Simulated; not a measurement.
# Ca2Sn2Si2O10, r2SCAN: a self-consistent calculation at fixed positions

Program: an electronic-structure code (development build), plane waves with its own PAW datasets. The cell is a crystal's, with a point defect. It was generated, and needn't be a real material.

## Input

Lengths are in Å, energies in eV and positions fractional. Keys for the starting density, mixing and convergence are left out.

```yaml
crystal:
  lattice:
    - [-7.001903, -0.023542, -0.019279]
    - [-1.298876, -4.42061, 3.037101]
    - [-1.269622, 4.418297, 3.046365]
  atoms:
    - { symbol: Ca, position: [0.715459, 0.851684, 0.175613] }
    - { symbol: Ca, position: [0.240646, 0.155989, 0.900598] }
    - { symbol: Sn, position: [0.497412, 0.484558, 0.484194] }
    - { symbol: Sn, position: [0.991073, 0.503639, 0.501093] }
    - { symbol: Si, position: [0.281319, 0.797986, 0.208236] }
    - { symbol: O, position: [0.751895, 0.168873, 0.841846] }
    - { symbol: O, position: [0.24541, 0.399329, 0.596371] }
    - { symbol: O, position: [0.776087, 0.570873, 0.397439] }
    - { symbol: O, position: [0.096168, 0.052009, 0.221844] }
    - { symbol: O, position: [0.442341, 0.736128, 0.885686] }
    - { symbol: O, position: [0.947729, 0.901491, 0.737233] }
    - { symbol: O, position: [0.578321, 0.24912, 0.124901] }
    - { symbol: O, position: [0.622161, 0.198646, 0.568709] }
    - { symbol: Si, position: [0.8536, 0.404946, 0.82243] }
    - { symbol: O, position: [0.385883, 0.814274, 0.411435] }
    - { symbol: O, position: [0.119163, 0.623078, 0.164625] }
kpoints:
  mp_grid: { grid: [3, 4, 4], shift: [0.5, 0.0, 0.5] }
magnetization:
  spin_polarized: false
scf:
  occupations: { method: fermi_dirac }
  lower_state_search: "off"
hamiltonian:
  pseudopotentials: { kind: paw }
  xc: r2scan
basis:
  ecutwfc: 500
```

## Result

- Free energy: -22676.6778 eV per cell, -1417.2924 eV per atom (its zero depends on the PAW datasets)
- Energy extrapolated to zero smearing: -22676.5833 eV per cell
- Valence electrons: 116
- k-points at the start of the run: 24
- Spin: not polarised

Electrons near each atom are the smooth valence density's integral over a sphere (radii in Å: Ca 1.40, Sn 1.40, Si 1.40, O 0.95). The spheres may overlap, only waves up to 11 Å⁻¹ are summed, and the values aren't ionic charges.

| Atom | Electrons |
|---|---|
| Ca 1 | 8.72 |
| Ca 2 | 8.61 |
| Sn 3 | 13.35 |
| Sn 4 | 13.47 |
| Si 5 | 7.45 |
| O 6 | 5.69 |
| O 7 | 5.81 |
| O 8 | 5.96 |
| O 9 | 5.86 |
| O 10 | 5.79 |
| O 11 | 5.60 |
| O 12 | 5.75 |
| O 13 | 5.75 |
| Si 14 | 4.53 |
| O 15 | 6.06 |
| O 16 | 5.83 |

Long-wave Fourier components of the smooth valence density, as the integral over the cell of the density times exp(-iG·r), in electrons:

| h k l | d, Å | Re | Im |
|---|---|---|---|
| 1 0 0 | 6.458 | -3.38 | 0.92 |
| 0 0 1 | 5.020 | -14.9 | -4.78 |
| 0 1 0 | 5.010 | -12.0 | -0.59 |
| 1 1 0 | 4.772 | 1.84 | 3.47 |
| 1 0 1 | 4.754 | 2.47 | -0.91 |
| 0 1 -1 | 4.419 | 14.5 | -2.47 |
| 1 1 -1 | 3.659 | 3.87 | -4.50 |
| 1 -1 1 | 3.635 | -1.93 | 4.37 |
| 1 0 -1 | 3.470 | 0.07 | -3.32 |
| 1 -1 0 | 3.456 | -0.98 | -1.56 |
| 1 1 1 | 3.288 | -2.35 | 2.27 |
| 2 0 0 | 3.229 | 3.27 | -6.18 |
| 2 1 0 | 3.228 | -28.0 | 3.25 |
| 2 0 1 | 3.214 | -28.6 | -7.08 |

This state isn't known to be the ground state.
